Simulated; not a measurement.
# Co7Mo5, r2SCAN: a self-consistent calculation at fixed positions

Program: an electronic-structure code (development build), plane waves with its own PAW datasets. The cell is a crystal's, with a point defect. It was generated, and needn't be a real material.

## Input

Lengths are in Å, energies in eV and positions fractional. Keys for the starting density, mixing and convergence are left out.

```yaml
crystal:
  lattice:
    - [2.479467, 4.431991, 0.026642]
    - [-2.384978, 4.377437, 0.057047]
    - [-0.086014, -2.849841, 8.529139]
  atoms:
    - { symbol: Co, position: [0.095547, 0.091982, 0.768311] }
    - { symbol: Co, position: [0.58862, 0.093174, 0.766957] }
    - { symbol: Co, position: [0.077908, 0.582112, 0.764791] }
    - { symbol: Co, position: [0.369169, 0.941756, 0.218914] }
    - { symbol: Co, position: [0.890874, 0.924364, 0.235254] }
    - { symbol: Co, position: [0.912485, 0.412809, 0.208827] }
    - { symbol: Mo, position: [0.180824, 0.176928, 0.50921] }
    - { symbol: Co, position: [0.983597, 0.011377, 0.00078] }
    - { symbol: Mo, position: [0.459, 0.472057, 0.356035] }
    - { symbol: Mo, position: [0.564284, 0.575512, 0.66423] }
    - { symbol: Mo, position: [0.359302, 0.338116, 0.053222] }
    - { symbol: Mo, position: [0.655486, 0.669884, 0.966622] }
kpoints:
  mp_grid: { grid: [4, 4, 2], shift: [0.0, 0.5, 0.5] }
magnetization:
  spin_polarized: false
scf:
  occupations: { method: fermi_dirac }
  lower_state_search: "off"
hamiltonian:
  pseudopotentials: { kind: paw }
  xc: r2scan
basis:
  ecutwfc: 500
```

## Result

- Free energy: -60750.6362 eV per cell, -5062.5530 eV per atom (its zero depends on the PAW datasets)
- Energy extrapolated to zero smearing: -60750.3271 eV per cell
- Valence electrons: 189
- k-points at the start of the run: 16
- Spin: not polarised

Electrons near each atom are the smooth valence density's integral over a sphere (radii in Å: Co 1.39, Mo 1.40). The spheres may overlap, only waves up to 11 Å⁻¹ are summed, and the values aren't ionic charges.

| Atom | Electrons |
|---|---|
| Co 1 | 16.91 |
| Co 2 | 16.92 |
| Co 3 | 16.89 |
| Co 4 | 16.95 |
| Co 5 | 16.84 |
| Co 6 | 16.98 |
| Mo 7 | 12.32 |
| Co 8 | 16.96 |
| Mo 9 | 12.54 |
| Mo 10 | 12.69 |
| Mo 11 | 12.46 |
| Mo 12 | 12.53 |

Long-wave Fourier components of the smooth valence density, as its integral over the cell times exp(-iG·r), in electrons:

| h k l | d, Å | Re | Im |
|---|---|---|---|
| 0 0 1 | 8.555 | 27.6 | 0.71 |
| 1 1 -1 | 4.326 | 9.93 | 10.6 |
| 0 0 2 | 4.278 | -48.1 | -8.94 |
| 1 0 0 | 4.237 | 13.5 | -6.86 |
| 1 1 0 | 4.191 | 1.36 | -11.3 |
| 0 1 0 | 4.176 | 15.4 | -11.3 |
| 1 0 -1 | 4.077 | 8.61 | 10.9 |
| 0 1 -1 | 3.983 | 9.20 | 7.09 |
| 1 1 -2 | 3.598 | 22.2 | -12.2 |
| 1 0 1 | 3.568 | 16.7 | 9.48 |
| 0 1 1 | 3.559 | 16.4 | 3.38 |
| 1 1 1 | 3.375 | -7.36 | 1.14 |
| 1 0 -2 | 3.298 | -8.69 | -2.59 |
| 0 1 -2 | 3.226 | -6.03 | -5.60 |

This state isn't known to be the ground state.
